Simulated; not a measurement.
# Ge4Ca2Be4, PBE: a self-consistent calculation at fixed positions

Program: an electronic-structure code (development build), plane waves with its own PAW datasets. The cell is a slab in vacuum. It was generated, and needn't be a real material.

## Input

Lengths are in Å, energies in eV and positions fractional. Keys for the starting density, mixing and convergence are left out.

```yaml
crystal:
  lattice:
    - [9.923407, 0.0, 0.0]
    - [0.041399, -5.712743, 0.0]
    - [0.0, 0.0, 18.51242161]
  atoms:
    - { symbol: Ge, position: [0.370234, 0.11936, 0.46179424] }
    - { symbol: Ge, position: [0.628091, 0.624767, 0.45915117] }
    - { symbol: Ca, position: [0.751255, 0.122163, 0.46534508] }
    - { symbol: Ca, position: [0.252852, 0.635234, 0.46439909] }
    - { symbol: Be, position: [0.109815, 0.126998, 0.4614959] }
    - { symbol: Be, position: [0.890232, 0.627484, 0.46460448] }
    - { symbol: Ge, position: [0.00307, 0.38201, 0.54084883] }
    - { symbol: Ge, position: [0.993886, 0.875267, 0.53631078] }
    - { symbol: Be, position: [0.507242, 0.372687, 0.53775001] }
    - { symbol: Be, position: [0.500513, 0.86189, 0.54006326] }
kpoints:
  mp_grid: { grid: [2, 3, 1], shift: [0.5, 0.5, 0.0] }
magnetization:
  spin_polarized: false
scf:
  occupations: { method: fermi_dirac, width: 0.1126 }
  lower_state_search: "off"
hamiltonian:
  pseudopotentials: { kind: paw }
  xc: pbe
efield:
  axis: 3
  dipole_correction: true
  amplitude: -0.106
basis:
  ecutwfc: 420
```

## Result

- Free energy: -21178.0560 eV per cell, -2117.8056 eV per atom (its zero depends on the PAW datasets)
- Energy extrapolated to zero smearing: -21177.9049 eV per cell
- Valence electrons: 84
- k-points at the start of the run: 3
- Spin: not polarised

Electrons near each atom are the smooth valence density's integral over a sphere (radii in Å: Ge 1.40, Ca 1.40, Be 1.31). The spheres may overlap, only waves up to 11 Å⁻¹ are summed, and the values aren't ionic charges.

| Atom | Electrons |
|---|---|
| Ge 1 | 12.77 |
| Ge 2 | 12.79 |
| Ca 3 | 8.39 |
| Ca 4 | 8.39 |
| Be 5 | 1.62 |
| Be 6 | 1.72 |
| Ge 7 | 12.79 |
| Ge 8 | 12.85 |
| Be 9 | 1.45 |
| Be 10 | 1.45 |

Long-wave Fourier components of the smooth valence density, as its integral over the cell times exp(-iG·r), in electrons:

| h k l | d, Å | Re | Im |
|---|---|---|---|
| 0 0 1 | 18.512 | -80.3 | -4.26 |
| 1 0 0 | 9.923 | 7.44 | 0.24 |
| 0 0 2 | 9.256 | 70.0 | 7.91 |
| 1 0 1 | 8.746 | -7.18 | 9.35 |
| 1 0 -1 | 8.746 | -7.18 | -9.78 |
| 1 0 2 | 6.769 | 6.45 | -17.9 |
| 1 0 -2 | 6.769 | 6.43 | 18.2 |
| 0 0 3 | 6.171 | -55.3 | -10.5 |
| 0 1 0 | 5.713 | 0.34 | 1.23 |
| 0 1 1 | 5.459 | 0.02 | -1.55 |
| 0 1 -1 | 5.459 | -0.88 | -0.84 |
| 1 0 3 | 5.240 | -5.35 | 24.6 |
| 1 0 -3 | 5.240 | -5.27 | -24.6 |
| 1 1 0 | 4.966 | -3.13 | -2.96 |

This state isn't known to be the ground state.
